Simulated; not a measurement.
# Sn8Pd2, a composed functional +U: a self-consistent calculation at fixed positions

Program: an electronic-structure code (development build), plane waves with its own PAW datasets. The cell is a known structure type with other elements put in, at an estimated volume. It was generated, and needn't be a real material.

## Input

Lengths are in Å, energies in eV and positions fractional. Keys for the starting density, mixing and convergence are left out.

```yaml
crystal:
  lattice:
    - [-6.401161, 0.0, 0.0]
    - [0.0, -6.404896, 0.0]
    - [0.0, 3.202448, 5.75327]
  atoms:
    - { symbol: Sn, position: [0.8361, 0.7813, 0.2416] }
    - { symbol: Sn, position: [0.1639, 0.4603, 0.2416] }
    - { symbol: Sn, position: [0.6639, 0.2813, 0.2416] }
    - { symbol: Sn, position: [0.3361, 0.9603, 0.2416] }
    - { symbol: Pd, position: [0.0, 0.0, 0.0] }
    - { symbol: Pd, position: [0.5, 0.5, 0.0] }
    - { symbol: Sn, position: [0.6688, 0.6949, 0.7182] }
    - { symbol: Sn, position: [0.3312, 0.0233, 0.7182] }
    - { symbol: Sn, position: [0.8312, 0.1949, 0.7182] }
    - { symbol: Sn, position: [0.1688, 0.5233, 0.7182] }
kpoints:
  mp_grid: { grid: [3, 3, 3], shift: [0.5, 0.0, 0.0] }
magnetization:
  spin_polarized: false
scf:
  occupations: { method: cold, width: 0.129 }
  lower_state_search: "off"
hamiltonian:
  pseudopotentials: { kind: paw }
  xc:
    exchange: { pbe: { weight: 1.0, kappa: 0.924, mu: 0.1514 } }
    correlation: pbesol
  hubbard:
    projectors: all-electron-ortho-atomic
    sites: [{ species: Pd, l: d, u_eff: 2.73 }]
basis:
  ecutwfc: 420
```

## Result

- Free energy: -61667.8802 eV per cell, -6166.7880 eV per atom (its zero depends on the PAW datasets)
- Energy extrapolated to zero smearing: -61667.8818 eV per cell
- Valence electrons: 148
- k-points at the start of the run: 8
- Spin: not polarised

Electrons near each atom are the smooth valence density's integral over a sphere (radii in Å: Sn 1.40, Pd 1.40). The spheres may overlap, only waves up to 11 Å⁻¹ are summed, and the values aren't ionic charges.

| Atom | Electrons |
|---|---|
| Sn 1 | 12.24 |
| Sn 2 | 12.24 |
| Sn 3 | 12.24 |
| Sn 4 | 12.24 |
| Pd 5 | 17.44 |
| Pd 6 | 17.44 |
| Sn 7 | 12.20 |
| Sn 8 | 12.20 |
| Sn 9 | 12.20 |
| Sn 10 | 12.20 |

Eigenvalues of the Hubbard occupation matrices (for one spin):

- Pd 5 4d: 0.92 0.92 0.93 0.95 0.98
- Pd 6 4d: 0.92 0.92 0.93 0.95 0.98

Long-wave Fourier components of the smooth valence density, as its integral over the cell times exp(-iG·r), in electrons:

| h k l | d, Å | Re | Im |
|---|---|---|---|
| 0 0 1 | 5.753 | 24.9 | -0.89 |
| 1 1 0 | 4.213 | 14.0 | -0.21 |
| 1 1 -1 | 4.213 | 14.0 | 0.21 |
| 1 -1 0 | 4.213 | 14.0 | 0.21 |
| 1 -1 1 | 4.213 | 14.0 | -0.21 |
| 0 2 -1 | 3.202 | -6.43 | 0.00 |
| 2 0 0 | 3.201 | -9.43 | 0.00 |
| 1 1 1 | 2.927 | 35.6 | 2.92 |
| 1 1 -2 | 2.927 | 35.6 | -2.92 |
| 1 -1 2 | 2.927 | 35.6 | 2.92 |
| 1 -1 -1 | 2.927 | 35.6 | -2.92 |
| 0 0 2 | 2.877 | -37.5 | -15.5 |
| 1 2 -1 | 2.864 | 0.15 | 0.00 |
| 1 -2 1 | 2.864 | -0.15 | 0.00 |

This state isn't known to be the ground state.
